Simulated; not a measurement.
# InNd3, r2SCAN: a self-consistent calculation at fixed positions

Program: an electronic-structure code (development build), plane waves with its own PAW datasets. The cell matches entry 2310950 of the Crystallography Open Database, at 1.030 times its volume per atom.

## Input

Lengths are in Å, energies in eV and positions fractional. Keys for the starting density, mixing and convergence are left out.

```yaml
crystal:
  lattice:
    - [4.97895247, 0.0, 0.0]
    - [0.0, 4.97895247, 0.0]
    - [0.0, 0.0, 4.97895247]
  atoms:
    - { symbol: In, position: [0.0, 0.0, 0.0] }
    - { symbol: Nd, position: [0.0, 0.5, 0.5], spin: 3.0 }
    - { symbol: Nd, position: [0.5, 0.0, 0.5], spin: 3.0 }
    - { symbol: Nd, position: [0.5, 0.5, 0.0], spin: 3.0 }
kpoints:
  mp_grid: { grid: [4, 4, 4], shift: [0.5, 0.5, 0.5] }
magnetization:
  spin_polarized: true
scf:
  occupations: { method: fermi_dirac }
hamiltonian:
  pseudopotentials: { kind: paw }
  xc: r2scan
basis:
  ecutwfc: 500
```

## Result

- Free energy: -27649.5057 eV per cell, -6912.3764 eV per atom (its zero depends on the PAW datasets)
- Energy extrapolated to zero smearing: -27649.4190 eV per cell
- Valence electrons: 55
- k-points at the start of the run: 32 (the crystal's symmetry wasn't imposed)
- Spin: collinear
- Total spin moment of the cell: about 11.6 μB

Electrons near each atom are the smooth valence density's integral over a sphere (radii in Å: In 1.40, Nd 1.40). The spheres may overlap, only waves up to 11 Å⁻¹ are summed, and the values aren't ionic charges. The spin moments are the program's own, from other spheres that don't overlap.

| Atom | Electrons | Spin moment, μB |
|---|---|---|
| In 1 | 11.53 | -0.20 |
| Nd 2 | 11.61 | 3.70 |
| Nd 3 | 11.61 | 3.70 |
| Nd 4 | 11.61 | 3.70 |

Long-wave Fourier components of the smooth valence density, as its integral over the cell times exp(-iG·r), in electrons:

| h k l | d, Å | Re | Im |
|---|---|---|---|
| 0 0 1 | 4.979 | 0.28 | 0.00 |
| 0 1 0 | 4.979 | 0.28 | 0.00 |
| 1 0 0 | 4.979 | 0.28 | 0.00 |
| 0 1 1 | 3.521 | 0.89 | 0.00 |
| 0 1 -1 | 3.521 | 0.89 | 0.00 |
| 1 0 1 | 3.521 | 0.89 | 0.00 |
| 1 0 -1 | 3.521 | 0.89 | 0.00 |
| 1 1 0 | 3.521 | 0.89 | 0.00 |
| 1 -1 0 | 3.521 | 0.89 | 0.00 |
| 1 1 1 | 2.875 | 25.8 | 0.00 |
| 1 1 -1 | 2.875 | 25.8 | 0.00 |
| 1 -1 1 | 2.875 | 25.8 | 0.00 |
| 1 -1 -1 | 2.875 | 25.8 | 0.00 |
| 0 0 2 | 2.490 | 21.4 | 0.00 |

This state isn't known to be the ground state. An open f shell has many self-consistent states, and a run often ends in a higher one.
